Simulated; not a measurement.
# Nd2Cu2O2S2, a composed functional: a self-consistent calculation at fixed positions

Program: an electronic-structure code (development build), plane waves with its own PAW datasets. The cell matches entry 1532331 of the Crystallography Open Database, at 1.024 times its volume per atom.

## Input

Lengths are in Å, energies in eV and positions fractional. Keys for the starting density, mixing and convergence are left out.

```yaml
crystal:
  lattice:
    - [3.950461, 0.0, 0.0]
    - [0.0, 3.950461, 0.0]
    - [0.0, 0.0, 8.49456]
  atoms:
    - { symbol: Nd, position: [0.25, 0.25, 0.1444] }
    - { symbol: Nd, position: [0.75, 0.75, 0.8556] }
    - { symbol: Cu, position: [0.25, 0.75, 0.5] }
    - { symbol: Cu, position: [0.75, 0.25, 0.5] }
    - { symbol: O, position: [0.25, 0.75, 0.0] }
    - { symbol: O, position: [0.75, 0.25, 0.0] }
    - { symbol: S, position: [0.25, 0.25, 0.666] }
    - { symbol: S, position: [0.75, 0.75, 0.334] }
kpoints:
  mp_grid: { grid: [5, 5, 2], shift: [0.0, 0.0, 0.5] }
magnetization:
  spin_polarized: false
scf:
  occupations: { method: gaussian, width: 0.0979 }
  lower_state_search: "off"
hamiltonian:
  pseudopotentials: { kind: paw }
  xc: { exchange: rpbe, correlation: vwn5 }
basis:
  ecutwfc: 420
```

## Result

- Free energy: -31152.0283 eV per cell, -3894.0035 eV per atom (its zero depends on the PAW datasets)
- Energy extrapolated to zero smearing: -31151.9160 eV per cell
- Valence electrons: 90
- k-points at the start of the run: 6
- Spin: not polarised

Electrons near each atom are the smooth valence density's integral over a sphere (radii in Å: Nd 1.40, Cu 1.40, O 0.95, S 1.32). The spheres may overlap, only waves up to 11 Å⁻¹ are summed, and the values aren't ionic charges.

| Atom | Electrons |
|---|---|
| Nd 1 | 11.64 |
| Nd 2 | 11.64 |
| Cu 3 | 18.58 |
| Cu 4 | 18.58 |
| O 5 | 5.76 |
| O 6 | 5.76 |
| S 7 | 5.50 |
| S 8 | 5.50 |

Long-wave Fourier components of the smooth valence density, as its integral over the cell times exp(-iG·r), in electrons:

| h k l | d, Å | Re | Im |
|---|---|---|---|
| 0 0 1 | 8.495 | -15.0 | 0.00 |
| 0 0 2 | 4.247 | 35.1 | 0.00 |
| 0 1 1 | 3.582 | -6.57 | 0.00 |
| 0 1 -1 | 3.582 | 6.57 | 0.00 |
| 1 0 1 | 3.582 | -6.57 | 0.00 |
| 1 0 -1 | 3.582 | 6.57 | 0.00 |
| 0 1 2 | 2.893 | -16.6 | 0.00 |
| 0 1 -2 | 2.893 | 16.6 | 0.00 |
| 1 0 2 | 2.893 | -16.6 | 0.00 |
| 1 0 -2 | 2.893 | 16.6 | 0.00 |
| 0 0 3 | 2.832 | -26.1 | 0.00 |
| 1 1 0 | 2.793 | 20.3 | 0.00 |
| 1 -1 0 | 2.793 | -20.3 | 0.00 |
| 1 1 1 | 2.654 | -23.9 | 0.00 |

A later search on this cell and these settings reached a state 8.3 meV per atom lower, so the state above isn't the ground state.
